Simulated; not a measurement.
# Sm2Cd4, PBE: a self-consistent calculation at fixed positions

Program: an electronic-structure code (development build), plane waves with its own PAW datasets. The cell is a known structure type with other elements put in, then strained and with its atoms displaced. It was generated, and needn't be a real material.

## Input

Lengths are in Å, energies in eV and positions fractional. Keys for the starting density, mixing and convergence are left out.

```yaml
crystal:
  lattice:
    - [0.06783, 4.748205, 4.73667]
    - [4.641314, 0.07117, 4.73333]
    - [4.613737, 4.717288, 0.098747]
  atoms:
    - { symbol: Sm, position: [0.971642, 0.066928, 0.974507] }
    - { symbol: Sm, position: [0.209891, 0.242421, 0.25894] }
    - { symbol: Cd, position: [0.640566, 0.638397, 0.605386] }
    - { symbol: Cd, position: [0.128642, 0.613137, 0.600238] }
    - { symbol: Cd, position: [0.668544, 0.586343, 0.152535] }
    - { symbol: Cd, position: [0.647797, 0.06435, 0.607714] }
kpoints:
  mp_grid: { grid: [4, 4, 4], shift: [0.5, 0.0, 0.0] }
magnetization:
  spin_polarized: false
scf:
  occupations: { method: fermi_dirac }
  lower_state_search: "off"
hamiltonian:
  pseudopotentials: { kind: paw }
  xc: pbe
basis:
  ecutwfc: 420
```

## Result

- Free energy: -49498.1391 eV per cell, -8249.6899 eV per atom (its zero depends on the PAW datasets)
- Energy extrapolated to zero smearing: -49497.2164 eV per cell
- Valence electrons: 112
- k-points at the start of the run: 32
- Spin: not polarised

Electrons near each atom are the smooth valence density's integral over a sphere (radii in Å: Sm 1.40, Cd 1.40). The spheres may overlap, only waves up to 11 Å⁻¹ are summed, and the values aren't ionic charges.

| Atom | Electrons |
|---|---|
| Sm 1 | 13.59 |
| Sm 2 | 13.58 |
| Cd 3 | 18.65 |
| Cd 4 | 18.63 |
| Cd 5 | 18.65 |
| Cd 6 | 18.65 |

Long-wave Fourier components of the smooth valence density, as its integral over the cell times exp(-iG·r), in electrons:

| h k l | d, Å | Re | Im |
|---|---|---|---|
| 1 1 1 | 5.470 | -8.96 | -17.2 |
| 1 0 0 | 5.364 | -2.35 | 20.0 |
| 0 1 0 | 5.361 | -11.2 | 8.98 |
| 0 0 1 | 5.318 | -19.6 | 7.04 |
| 1 0 1 | 4.696 | 4.45 | -0.14 |
| 1 1 0 | 4.684 | -8.17 | -6.64 |
| 0 1 1 | 4.593 | -4.94 | -4.50 |
| 2 1 1 | 3.353 | 16.3 | 1.32 |
| 1 2 1 | 3.313 | 20.5 | -4.79 |
| 1 1 2 | 3.297 | 17.2 | 18.1 |
| 0 1 -1 | 3.281 | 18.5 | -17.8 |
| 1 -1 0 | 3.270 | 16.9 | 8.50 |
| 1 0 -1 | 3.246 | 17.6 | 0.35 |
| 2 2 1 | 2.855 | 36.0 | -18.9 |

This state isn't known to be the ground state.
